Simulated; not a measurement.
# PrSi2Au2, r2SCAN +U: a self-consistent calculation at fixed positions

Program: an electronic-structure code (development build), plane waves with its own PAW datasets. The cell is strained, with displaced atoms. It was generated, and needn't be a real material.

## Input

Lengths are in Å, energies in eV and positions fractional. Keys for the starting density, mixing and convergence are left out.

```yaml
crystal:
  lattice:
    - [-0.020908, 4.361044, 0.009903]
    - [4.360968, -0.020908, 0.013217]
    - [2.154381, 2.158342, -5.051697]
  atoms:
    - { symbol: Pr, position: [0.975293, 0.994069, 0.003394], spin: 2.0 }
    - { symbol: Si, position: [0.380885, 0.367679, 0.233981], spin: 0.0 }
    - { symbol: Si, position: [0.616289, 0.608369, 0.795702], spin: 0.0 }
    - { symbol: Au, position: [0.738751, 0.247932, 0.496712], spin: 0.0 }
    - { symbol: Au, position: [0.231819, 0.732294, 0.512903], spin: 0.0 }
kpoints:
  mp_grid: { grid: [5, 5, 4], shift: [0.5, 0.5, 0.5] }
magnetization:
  spin_polarized: true
scf:
  occupations: { method: fermi_dirac }
hamiltonian:
  pseudopotentials: { kind: paw }
  xc: r2scan
  hubbard: { projectors: atomic, sites: [{ species: Pr, l: f, u_eff: 7.04 }] }
basis:
  ecutwfc: 500
```

## Result

- Free energy: -34556.3722 eV per cell, -6911.2744 eV per atom (its zero depends on the PAW datasets)
- Energy extrapolated to zero smearing: -34556.3540 eV per cell
- Valence electrons: 59
- k-points at the start of the run: 50
- Spin: collinear
- Total spin moment of the cell: about 2.0 μB

Electrons near each atom are the smooth valence density's integral over a sphere (radii in Å: Pr 1.40, Si 1.40, Au 1.40). The spheres may overlap, only waves up to 11 Å⁻¹ are summed, and the values aren't ionic charges. The spin moments are the program's own, from other spheres that don't overlap.

| Atom | Electrons | Spin moment, μB |
|---|---|---|
| Pr 1 | 10.32 | 2.02 |
| Si 2 | 3.63 | -0.01 |
| Si 3 | 3.58 | -0.01 |
| Au 4 | 18.02 | -0.01 |
| Au 5 | 18.03 | -0.01 |

Eigenvalues of the Hubbard occupation matrices (spin up; spin down):

- Pr 1 4f: 0.00 0.01 0.01 0.01 0.01 1.00 1.00; 0.00 0.00 0.01 0.01 0.01 0.01 0.01

Long-wave Fourier components of the smooth valence density, as its integral over the cell times exp(-iG·r), in electrons:

| h k l | d, Å | Re | Im |
|---|---|---|---|
| 0 0 1 | 5.063 | -21.4 | 0.66 |
| 0 1 0 | 4.014 | 3.43 | -0.01 |
| 1 0 0 | 4.012 | 5.32 | 1.25 |
| 1 0 1 | 3.998 | 5.30 | 1.36 |
| 0 1 1 | 3.996 | 4.43 | 0.17 |
| 1 -1 0 | 3.099 | -16.1 | -0.22 |
| 1 1 1 | 3.069 | -15.9 | -2.04 |
| 0 1 -1 | 2.677 | 7.37 | 0.58 |
| 1 0 -1 | 2.675 | 3.66 | 0.69 |
| 1 0 2 | 2.663 | 3.35 | 0.37 |
| 0 1 2 | 2.661 | 6.15 | -0.07 |
| 1 -1 1 | 2.644 | 25.4 | 0.40 |
| 1 -1 -1 | 2.642 | 25.4 | 1.88 |
| 1 1 0 | 2.633 | 24.9 | 4.04 |

This state isn't known to be the ground state. An open f shell has many self-consistent states, and a run often ends in a higher one.
